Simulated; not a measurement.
# Li2Co2O4, PBE: a self-consistent calculation at fixed positions

Program: an electronic-structure code (development build), plane waves with its own PAW datasets. The cell is strained, with displaced atoms. It was generated, and needn't be a real material.

## Input

Lengths are in Å, energies in eV and positions fractional. Keys for the starting density, mixing and convergence are left out.

```yaml
crystal:
  lattice:
    - [4.126661, 2.368643, 0.022067]
    - [-1.374345, 2.36655, 0.001784]
    - [1.392425, 0.802716, 4.588494]
  atoms:
    - { symbol: Li, position: [0.012287, 0.514912, 0.472731] }
    - { symbol: Li, position: [0.513092, 0.004485, 0.520647] }
    - { symbol: Co, position: [0.008136, 0.988374, 0.01975], spin: 3.0 }
    - { symbol: Co, position: [0.510664, 0.515679, 0.011838], spin: 3.0 }
    - { symbol: O, position: [0.202602, 0.467313, 0.78993] }
    - { symbol: O, position: [0.722641, 0.962836, 0.800173] }
    - { symbol: O, position: [0.23972, 0.001016, 0.196598] }
    - { symbol: O, position: [0.772331, 0.458378, 0.23199] }
kpoints:
  mp_grid: { grid: [4, 7, 4], shift: [0.5, 0.0, 0.5] }
magnetization:
  spin_polarized: true
scf:
  occupations: { method: fermi_dirac }
hamiltonian:
  pseudopotentials: { kind: paw }
  xc: pbe
total_charge: -2
basis:
  ecutwfc: 420
```

## Result

- Free energy: -12902.4016 eV per cell, -1612.8002 eV per atom (its zero depends on the PAW datasets)
- Energy extrapolated to zero smearing: -12902.3545 eV per cell
- Valence electrons: 66
- k-points at the start of the run: 56
- Spin: collinear
- Total spin moment of the cell: about 2.0 μB

Electrons near each atom are the smooth valence density's integral over a sphere (radii in Å: Li 1.40, Co 1.39, O 0.95). The spheres may overlap, only waves up to 11 Å⁻¹ are summed, and the values aren't ionic charges. The spin moments are the program's own, from other spheres that don't overlap.

| Atom | Electrons | Spin moment, μB |
|---|---|---|
| Li 1 | 4.31 | 0.01 |
| Li 2 | 3.94 | 0.01 |
| Co 3 | 19.93 | 0.49 |
| Co 4 | 18.98 | 0.98 |
| O 5 | 5.96 | 0.09 |
| O 6 | 6.00 | 0.03 |
| O 7 | 6.11 | 0.02 |
| O 8 | 5.98 | 0.09 |

Long-wave Fourier components of the smooth valence density, as its integral over the cell times exp(-iG·r), in electrons:

| h k l | d, Å | Re | Im |
|---|---|---|---|
| 0 0 1 | 4.581 | 30.1 | -3.09 |
| 1 0 0 | 4.483 | 1.72 | 0.38 |
| 1 0 1 | 3.929 | 0.31 | -2.29 |
| 1 0 -1 | 2.773 | 0.02 | 1.01 |
| 0 1 0 | 2.737 | 0.04 | 1.17 |
| 1 0 2 | 2.390 | -3.32 | -0.52 |
| 0 1 1 | 2.351 | 0.14 | 1.68 |
| 0 1 -1 | 2.348 | 1.82 | 1.81 |
| 2 0 1 | 2.348 | 18.6 | -4.47 |
| 1 -1 0 | 2.341 | 17.3 | -0.66 |
| 1 1 0 | 2.330 | 16.0 | -1.77 |
| 0 0 2 | 2.291 | 11.6 | -3.31 |
| 1 -1 1 | 2.249 | 10.6 | -1.59 |
| 1 1 1 | 2.242 | 10.3 | -7.45 |

This state isn't known to be the ground state.
